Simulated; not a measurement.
# BaS, PBE: a self-consistent calculation at fixed positions

Program: an electronic-structure code (development build), plane waves with its own PAW datasets. The cell matches entry 9008600 of the Crystallography Open Database, at 1.006 times its volume per atom.

## Input

Lengths are in Å, energies in eV and positions fractional. Keys for the starting density, mixing and convergence are left out.

```yaml
crystal:
  lattice:
    - [0.0, 3.199908, 3.199908]
    - [3.199908, 0.0, 3.199908]
    - [3.199908, 3.199908, 0.0]
  atoms:
    - { symbol: Ba, position: [0.0, 0.0, 0.0] }
    - { symbol: S, position: [0.5, 0.5, 0.5] }
kpoints:
  mp_grid: { grid: [5, 5, 5], shift: [0.0, 0.0, 0.0] }
magnetization:
  spin_polarized: false
scf:
  occupations: { method: fermi_dirac }
  lower_state_search: "off"
hamiltonian:
  pseudopotentials: { kind: paw }
  xc: pbe
basis:
  ecutwfc: 420
```

## Result

- Free energy: -6855.8619 eV per cell, -3427.9310 eV per atom (its zero depends on the PAW datasets)
- Energy extrapolated to zero smearing: -6855.8619 eV per cell
- Valence electrons: 16
- k-points at the start of the run: 10
- Spin: not polarised

Electrons near each atom are the smooth valence density's integral over a sphere (radii in Å: Ba 1.40, S 1.32). The spheres may overlap, only waves up to 11 Å⁻¹ are summed, and the values aren't ionic charges.

| Atom | Electrons |
|---|---|
| Ba 1 | 7.36 |
| S 2 | 5.32 |

Long-wave Fourier components of the smooth valence density, as its integral over the cell times exp(-iG·r), in electrons:

| h k l | d, Å | Re | Im |
|---|---|---|---|
| 0 0 1 | 3.695 | 1.07 | 0.00 |
| 0 1 0 | 3.695 | 1.07 | 0.00 |
| 1 0 0 | 3.695 | 1.07 | 0.00 |
| 1 1 1 | 3.695 | 1.07 | 0.00 |
| 0 1 1 | 3.200 | 6.90 | 0.00 |
| 1 0 1 | 3.200 | 6.90 | 0.00 |
| 1 1 0 | 3.200 | 6.90 | 0.00 |
| 0 1 -1 | 2.263 | 2.93 | 0.00 |
| 1 0 -1 | 2.263 | 2.93 | 0.00 |
| 1 1 2 | 2.263 | 2.93 | 0.00 |
| 1 2 1 | 2.263 | 2.93 | 0.00 |
| 1 -1 0 | 2.263 | 2.93 | 0.00 |
| 2 1 1 | 2.263 | 2.93 | 0.00 |
| 0 1 2 | 1.930 | 0.21 | 0.00 |

This state isn't known to be the ground state.
